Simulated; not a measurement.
# Y2Zn2Cl2, r2SCANh: a self-consistent calculation at fixed positions

Program: an electronic-structure code (development build), plane waves with its own PAW datasets. The cell is a known structure type with other elements put in, at an estimated volume. It was generated, and needn't be a real material.

## Input

Lengths are in Å, energies in eV and positions fractional. Keys for the starting density, mixing and convergence are left out.

```yaml
crystal:
  lattice:
    - [4.026297, 0.0, 0.0]
    - [0.0, 4.026297, 0.0]
    - [0.0, 0.0, 6.805402]
  atoms:
    - { symbol: "Y", position: [0.0, 0.5, 0.18] }
    - { symbol: "Y", position: [0.5, 0.0, 0.82] }
    - { symbol: Zn, position: [0.0, 0.0, 0.0] }
    - { symbol: Zn, position: [0.5, 0.5, 0.0] }
    - { symbol: Cl, position: [0.0, 0.5, 0.64] }
    - { symbol: Cl, position: [0.5, 0.0, 0.36] }
kpoints:
  mp_grid: { grid: [3, 3, 2], shift: [0, 0, 0] }
magnetization:
  spin_polarized: false
scf:
  occupations: { method: fermi_dirac }
hamiltonian:
  pseudopotentials: { kind: paw }
  xc: r2scanh
basis:
  ecutwfc: 500
```

## Result

The hybrid ran on the mesh above. Its free energy and density were then corrected to a 5×5×3 mesh, by adding the change that an r2SCAN run showed between the two meshes.

- Free energy: -16534.2015 eV per cell, -2755.7003 eV per atom (its zero depends on the PAW datasets)
- Valence electrons: 60
- k-points at the start of the run: 6
- Spin: not polarised

Electrons near each atom are the smooth valence density's integral over a sphere (radii in Å: Y 1.40, Zn 1.40, Cl 1.28). The spheres may overlap, only waves up to 11 Å⁻¹ are summed, and the values aren't ionic charges.

| Atom | Electrons |
|---|---|
| Y 1 | 9.40 |
| Y 2 | 9.40 |
| Zn 3 | 12.16 |
| Zn 4 | 12.16 |
| Cl 5 | 6.23 |
| Cl 6 | 6.23 |

Long-wave Fourier components of the smooth valence density, as its integral over the cell times exp(-iG·r), in electrons:

| h k l | d, Å | Re | Im |
|---|---|---|---|
| 0 0 1 | 6.805 | 22.3 | 0.00 |
| 0 1 1 | 3.465 | 0.00 | 4.58 |
| 0 1 -1 | 3.465 | 0.00 | -4.58 |
| 1 0 1 | 3.465 | 0.00 | -4.58 |
| 1 0 -1 | 3.465 | 0.00 | 4.58 |
| 0 0 2 | 3.403 | 9.33 | 0.00 |
| 1 1 0 | 2.847 | -0.11 | 0.00 |
| 1 -1 0 | 2.847 | -0.11 | 0.00 |
| 1 1 1 | 2.627 | 15.4 | 0.00 |
| 1 1 -1 | 2.627 | 15.4 | 0.00 |
| 1 -1 1 | 2.627 | 15.4 | 0.00 |
| 1 -1 -1 | 2.627 | 15.4 | 0.00 |
| 0 1 2 | 2.599 | 0.00 | 12.3 |
| 0 1 -2 | 2.599 | 0.00 | -12.3 |

This state isn't known to be the ground state.
